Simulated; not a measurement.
# As2CaZn2, a composed functional: a self-consistent calculation at fixed positions

Program: an electronic-structure code (development build), plane waves with its own PAW datasets. The cell is strained, with displaced atoms. It was generated, and needn't be a real material.

## Input

Lengths are in Å, energies in eV and positions fractional. Keys for the starting density, mixing and convergence are left out.

```yaml
crystal:
  lattice:
    - [4.182079, 0.013297, -0.018218]
    - [-2.079524, 3.691974, -0.089816]
    - [-0.030684, -0.192394, 6.871385]
  atoms:
    - { symbol: As, position: [0.321969, 0.646643, 0.251685] }
    - { symbol: As, position: [0.673291, 0.341227, 0.739019] }
    - { symbol: Ca, position: [0.004004, 0.004286, 0.99453] }
    - { symbol: Zn, position: [0.312028, 0.640819, 0.632465] }
    - { symbol: Zn, position: [0.671351, 0.346529, 0.380743] }
kpoints:
  mp_grid: { grid: [5, 5, 3], shift: [0.5, 0.0, 0.5] }
magnetization:
  spin_polarized: false
scf:
  occupations: { method: fermi_dirac }
  lower_state_search: "off"
hamiltonian:
  pseudopotentials: { kind: paw }
  xc:
    exchange: { pbe: { weight: 1.0, kappa: 1.167, mu: 0.2259 } }
    correlation: pbesol
basis:
  ecutwfc: 420
```

## Result

- Free energy: -18228.2956 eV per cell, -3645.6591 eV per atom (its zero depends on the PAW datasets)
- Energy extrapolated to zero smearing: -18228.2951 eV per cell
- Valence electrons: 64
- k-points at the start of the run: 38
- Spin: not polarised

Electrons near each atom are the smooth valence density's integral over a sphere (radii in Å: As 1.40, Ca 1.40, Zn 1.40). The spheres may overlap, only waves up to 11 Å⁻¹ are summed, and the values aren't ionic charges.

| Atom | Electrons |
|---|---|
| As 1 | 14.24 |
| As 2 | 14.31 |
| Ca 3 | 8.45 |
| Zn 4 | 11.29 |
| Zn 5 | 11.29 |

Long-wave Fourier components of the smooth valence density, as its integral over the cell times exp(-iG·r), in electrons:

| h k l | d, Å | Re | Im |
|---|---|---|---|
| 0 0 1 | 6.864 | -7.98 | 0.87 |
| 0 1 0 | 3.694 | -17.8 | -1.13 |
| 1 0 0 | 3.649 | -11.7 | -0.73 |
| 1 -1 0 | 3.630 | -12.8 | 0.16 |
| 0 0 2 | 3.432 | -15.9 | -0.82 |
| 0 1 -1 | 3.330 | 6.39 | 0.91 |
| 1 0 -1 | 3.269 | 19.4 | -1.20 |
| 1 -1 1 | 3.235 | 19.7 | 0.48 |
| 1 -1 -1 | 3.183 | 4.34 | 1.67 |
| 0 1 1 | 3.181 | 20.9 | 1.23 |
| 1 0 1 | 3.177 | 3.88 | -0.59 |
| 0 1 -2 | 2.586 | 4.32 | -2.21 |
| 1 0 -2 | 2.544 | 25.3 | 1.11 |
| 1 -1 2 | 2.518 | 25.4 | -0.35 |

This state isn't known to be the ground state.
